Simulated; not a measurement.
# CsHg4Sb3, a composed functional: a self-consistent calculation at fixed positions

Program: an electronic-structure code (development build), plane waves with its own PAW datasets. The cell is a known structure type with other elements put in, then strained and with its atoms displaced. It was generated, and needn't be a real material.

## Input

Lengths are in Å, energies in eV and positions fractional. Keys for the starting density, mixing and convergence are left out.

```yaml
crystal:
  lattice:
    - [4.655723, 0.003232, -0.018656]
    - [0.003232, 4.67042, -0.027214]
    - [-0.04473, -0.06525, 11.077015]
  atoms:
    - { symbol: Cs, position: [0.034228, 0.018671, 0.49023] }
    - { symbol: Hg, position: [0.94644, 0.421359, 0.177868] }
    - { symbol: Hg, position: [0.494344, 0.000571, 0.16105] }
    - { symbol: Hg, position: [0.994516, 0.524795, 0.829418] }
    - { symbol: Hg, position: [0.492144, 0.965599, 0.828621] }
    - { symbol: Sb, position: [0.474085, 0.507956, 0.297766] }
    - { symbol: Sb, position: [0.498301, 0.568613, 0.69809] }
    - { symbol: Sb, position: [0.017175, 0.054863, 0.028354] }
kpoints:
  mp_grid: { grid: [4, 4, 2], shift: [0.0, 0.5, 0.5] }
magnetization:
  spin_polarized: false
scf:
  occupations: { method: fermi_dirac }
  lower_state_search: "off"
hamiltonian:
  pseudopotentials: { kind: paw }
  xc: { exchange: slater, correlation: pbe }
basis:
  ecutwfc: 420
```

## Result

- Free energy: -77985.8431 eV per cell, -9748.2304 eV per atom (its zero depends on the PAW datasets)
- Energy extrapolated to zero smearing: -77985.8125 eV per cell
- Valence electrons: 134
- k-points at the start of the run: 16
- Spin: not polarised

Electrons near each atom are the smooth valence density's integral over a sphere (radii in Å: Cs 1.40, Hg 1.40, Sb 1.40). The spheres may overlap, only waves up to 11 Å⁻¹ are summed, and the values aren't ionic charges.

| Atom | Electrons |
|---|---|
| Cs 1 | 6.65 |
| Hg 2 | 18.87 |
| Hg 3 | 18.72 |
| Hg 4 | 18.58 |
| Hg 5 | 18.71 |
| Sb 6 | 13.20 |
| Sb 7 | 13.32 |
| Sb 8 | 13.28 |

Long-wave Fourier components of the smooth valence density, as its integral over the cell times exp(-iG·r), in electrons:

| h k l | d, Å | Re | Im |
|---|---|---|---|
| 0 0 1 | 11.076 | 34.1 | -2.93 |
| 0 0 2 | 5.538 | -39.2 | -4.28 |
| 0 1 0 | 4.670 | -4.27 | -0.81 |
| 1 0 0 | 4.656 | -7.30 | 0.06 |
| 0 1 -1 | 4.321 | 30.6 | -3.23 |
| 1 0 -1 | 4.304 | 8.88 | 4.65 |
| 0 1 1 | 4.285 | -2.25 | -7.49 |
| 1 0 1 | 4.280 | 13.7 | -0.03 |
| 0 0 3 | 3.692 | -35.7 | -6.29 |
| 0 1 -2 | 3.591 | 38.5 | 0.01 |
| 1 0 -2 | 3.578 | 23.6 | -2.74 |
| 0 1 2 | 3.550 | 21.1 | -12.2 |
| 1 0 2 | 3.550 | 31.3 | -3.16 |
| 1 1 0 | 3.299 | -18.5 | -20.4 |

This state isn't known to be the ground state.
